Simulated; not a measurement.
# Se4Mo4Ru4, a composed functional: a self-consistent calculation at fixed positions

Program: an electronic-structure code (development build), plane waves with its own PAW datasets. The cell is a known structure type with other elements put in, at an estimated volume. It was generated, and needn't be a real material.

## Input

Lengths are in Å, energies in eV and positions fractional. Keys for the starting density, mixing and convergence are left out.

```yaml
crystal:
  lattice:
    - [6.382419, 0.0, 0.0]
    - [0.0, 4.074903, 0.0]
    - [0.0, 0.0, 7.343235]
  atoms:
    - { symbol: Se, position: [0.7567, 0.25, 0.3823] }
    - { symbol: Se, position: [0.7433, 0.75, 0.8823] }
    - { symbol: Se, position: [0.2567, 0.25, 0.1177] }
    - { symbol: Se, position: [0.2433, 0.75, 0.6177] }
    - { symbol: Mo, position: [0.0262, 0.25, 0.8295] }
    - { symbol: Mo, position: [0.4738, 0.75, 0.3295] }
    - { symbol: Mo, position: [0.5262, 0.25, 0.6705] }
    - { symbol: Mo, position: [0.9738, 0.75, 0.1705] }
    - { symbol: Ru, position: [0.1418, 0.25, 0.4325] }
    - { symbol: Ru, position: [0.3582, 0.75, 0.9325] }
    - { symbol: Ru, position: [0.6418, 0.25, 0.0675] }
    - { symbol: Ru, position: [0.8582, 0.75, 0.5675] }
kpoints:
  mp_grid: { grid: [3, 5, 3], shift: [0.5, 0.5, 0.5] }
magnetization:
  spin_polarized: false
scf:
  occupations: { method: gaussian, width: 0.2541 }
  lower_state_search: "off"
hamiltonian:
  pseudopotentials: { kind: paw }
  xc: { exchange: r2scan, correlation: pbe }
basis:
  ecutwfc: 500
```

## Result

- Free energy: -65336.5956 eV per cell, -5444.7163 eV per atom (its zero depends on the PAW datasets)
- Energy extrapolated to zero smearing: -65336.5221 eV per cell
- Valence electrons: 184
- k-points at the start of the run: 12
- Spin: not polarised

Electrons near each atom are the smooth valence density's integral over a sphere (radii in Å: Se 1.40, Mo 1.40, Ru 1.40). The spheres may overlap, only waves up to 11 Å⁻¹ are summed, and the values aren't ionic charges.

| Atom | Electrons |
|---|---|
| Se 1 | 15.60 |
| Se 2 | 15.60 |
| Se 3 | 15.60 |
| Se 4 | 15.60 |
| Mo 5 | 12.48 |
| Mo 6 | 12.48 |
| Mo 7 | 12.48 |
| Mo 8 | 12.48 |
| Ru 9 | 15.36 |
| Ru 10 | 15.36 |
| Ru 11 | 15.36 |
| Ru 12 | 15.36 |

Long-wave Fourier components of the smooth valence density, as its integral over the cell times exp(-iG·r), in electrons:

| h k l | d, Å | Re | Im |
|---|---|---|---|
| 1 0 1 | 4.817 | -10.8 | 0.00 |
| 1 0 -1 | 4.817 | -10.8 | 0.00 |
| 0 0 2 | 3.672 | 14.6 | 0.00 |
| 0 1 1 | 3.563 | -18.9 | 0.00 |
| 0 1 -1 | 3.563 | 18.9 | 0.00 |
| 2 0 0 | 3.191 | -22.3 | 0.00 |
| 1 0 2 | 3.183 | -16.2 | 0.00 |
| 1 0 -2 | 3.183 | 16.2 | 0.00 |
| 1 1 1 | 3.111 | -6.86 | 0.00 |
| 1 1 -1 | 3.111 | -6.86 | 0.00 |
| 1 -1 1 | 3.111 | 6.86 | 0.00 |
| 1 -1 -1 | 3.111 | 6.86 | 0.00 |
| 2 0 1 | 2.927 | -4.41 | 0.00 |
| 2 0 -1 | 2.927 | 4.41 | 0.00 |

This state isn't known to be the ground state.
